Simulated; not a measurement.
# O4S, PBEsol: a self-consistent calculation at fixed positions

Program: an electronic-structure code (development build), plane waves with its own PAW datasets. The cell is disordered. It was generated, and needn't be a real material.

## Input

Lengths are in Å, energies in eV and positions fractional. Keys for the starting density, mixing and convergence are left out.

```yaml
crystal:
  lattice:
    - [5.452062, 0.049538, -1.09748]
    - [-0.251779, 3.976171, -0.837113]
    - [0.667544, -0.020612, 3.959184]
  atoms:
    - { symbol: O, position: [0.160535, 0.465259, 0.996385] }
    - { symbol: O, position: [0.853787, 0.636154, 0.610348] }
    - { symbol: O, position: [0.604902, 0.463677, 0.04558] }
    - { symbol: O, position: [0.840809, 0.001009, 0.192958] }
    - { symbol: S, position: [0.36972, 0.894726, 0.584855] }
kpoints:
  mp_grid: { grid: [3, 5, 5], shift: [0.0, 0.5, 0.0] }
magnetization:
  spin_polarized: false
scf:
  occupations: { method: fermi_dirac }
  lower_state_search: "off"
hamiltonian:
  pseudopotentials: { kind: paw }
  xc: pbesol
basis:
  ecutwfc: 420
```

## Result

- Free energy: -3103.9609 eV per cell, -620.7922 eV per atom (its zero depends on the PAW datasets)
- Energy extrapolated to zero smearing: -3103.7881 eV per cell
- Valence electrons: 30
- k-points at the start of the run: 38
- Spin: not polarised

Electrons near each atom are the smooth valence density's integral over a sphere (radii in Å: O 0.95, S 1.32). The spheres may overlap, only waves up to 11 Å⁻¹ are summed, and the values aren't ionic charges.

| Atom | Electrons |
|---|---|
| O 1 | 5.04 |
| O 2 | 5.00 |
| O 3 | 5.03 |
| O 4 | 5.00 |
| S 5 | 4.42 |

Long-wave Fourier components of the smooth valence density, as its integral over the cell times exp(-iG·r), in electrons:

| h k l | d, Å | Re | Im |
|---|---|---|---|
| 1 0 0 | 5.558 | 1.81 | 4.35 |
| 0 1 0 | 3.973 | -5.15 | 3.56 |
| 0 0 1 | 3.916 | 4.60 | -0.97 |
| 1 -1 0 | 3.261 | 1.93 | -0.21 |
| 1 0 -1 | 3.255 | -3.72 | -0.50 |
| 1 1 0 | 3.204 | -1.28 | 2.10 |
| 0 1 -1 | 3.155 | -3.13 | -1.95 |
| 1 0 1 | 3.150 | 2.27 | -1.30 |
| 2 0 0 | 2.779 | -3.55 | 1.92 |
| 1 1 -1 | 2.759 | 0.90 | 9.95 |
| 1 -1 1 | 2.728 | 7.55 | 2.02 |
| 0 1 1 | 2.526 | -7.47 | -7.93 |
| 1 -1 -1 | 2.330 | -1.88 | 6.93 |
| 2 0 -1 | 2.305 | 0.37 | -9.02 |

This state isn't known to be the ground state.
